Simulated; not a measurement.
# Au2Br2Te2RbZn4As3, r2SCAN: a self-consistent calculation at fixed positions

Program: an electronic-structure code (development build), plane waves with its own PAW datasets. The cell is a stack of two films. It was generated, and needn't be a real material.

## Input

Lengths are in Å, energies in eV and positions fractional. Keys for the starting density, mixing and convergence are left out.

```yaml
crystal:
  lattice:
    - [9.717235, -0.00198, -0.005263]
    - [0.000868, -4.261432, -0.002709]
    - [-0.004609, 0.00541, 8.518408]
  atoms:
    - { symbol: Au, position: [0.236978, 0.642851, 0.079357] }
    - { symbol: Au, position: [0.762101, 0.140479, 0.203538] }
    - { symbol: Br, position: [0.98742, 0.57273, 0.386142] }
    - { symbol: Br, position: [0.484526, 0.597028, 0.367043] }
    - { symbol: Te, position: [0.71718, 0.575112, 0.053908] }
    - { symbol: Te, position: [0.2407, 0.057484, 0.25164] }
    - { symbol: Rb, position: [0.071047, 0.334589, 0.823138] }
    - { symbol: Zn, position: [0.751519, 0.841582, 0.857367] }
    - { symbol: Zn, position: [0.749184, 0.277547, 0.574833] }
    - { symbol: Zn, position: [0.425018, 0.836197, 0.813783] }
    - { symbol: Zn, position: [0.438683, 0.39123, 0.576447] }
    - { symbol: As, position: [0.886284, 0.851819, 0.604175] }
    - { symbol: As, position: [0.290902, 0.784195, 0.627941] }
    - { symbol: As, position: [0.594182, 0.263737, 0.817338] }
kpoints:
  mp_grid: { grid: [2, 4, 2], shift: [0.0, 0.5, 0.5] }
magnetization:
  spin_polarized: false
scf:
  occupations: { method: gaussian, width: 0.0536 }
  lower_state_search: "off"
hamiltonian:
  pseudopotentials: { kind: paw }
  xc: r2scan
basis:
  ecutwfc: 500
```

## Result

- Free energy: -77070.3669 eV per cell, -5505.0262 eV per atom (its zero depends on the PAW datasets)
- Energy extrapolated to zero smearing: -77070.3579 eV per cell
- Valence electrons: 186
- k-points at the start of the run: 8
- Spin: not polarised

Electrons near each atom are the smooth valence density's integral over a sphere (radii in Å: Au 1.40, Br 1.40, Te 1.40, Rb 1.40, Zn 1.40, As 1.40). The spheres may overlap, only waves up to 11 Å⁻¹ are summed, and the values aren't ionic charges.

| Atom | Electrons |
|---|---|
| Au 1 | 18.01 |
| Au 2 | 18.00 |
| Br 3 | 6.07 |
| Br 4 | 6.36 |
| Te 5 | 14.74 |
| Te 6 | 14.23 |
| Rb 7 | 7.50 |
| Zn 8 | 11.93 |
| Zn 9 | 11.23 |
| Zn 10 | 11.57 |
| Zn 11 | 11.82 |
| As 12 | 14.18 |
| As 13 | 14.36 |
| As 14 | 14.25 |

Long-wave Fourier components of the smooth valence density, as its integral over the cell times exp(-iG·r), in electrons:

| h k l | d, Å | Re | Im |
|---|---|---|---|
| 1 0 0 | 9.717 | -17.5 | 12.9 |
| 0 0 1 | 8.518 | 5.14 | 14.5 |
| 1 0 -1 | 6.409 | 4.62 | 21.0 |
| 1 0 1 | 6.402 | -12.2 | -9.78 |
| 2 0 0 | 4.859 | -52.8 | 12.5 |
| 0 1 0 | 4.261 | -0.01 | 11.2 |
| 0 0 2 | 4.259 | -13.4 | -28.5 |
| 2 0 -1 | 4.222 | -16.5 | -57.2 |
| 2 0 1 | 4.218 | -34.1 | -2.64 |
| 1 1 0 | 3.903 | 32.9 | 10.2 |
| 1 0 -2 | 3.902 | 9.96 | 12.5 |
| 1 -1 0 | 3.902 | -17.2 | -2.14 |
| 1 0 2 | 3.899 | -0.25 | -3.00 |
| 0 1 -1 | 3.813 | 5.02 | 7.77 |

This state isn't known to be the ground state.
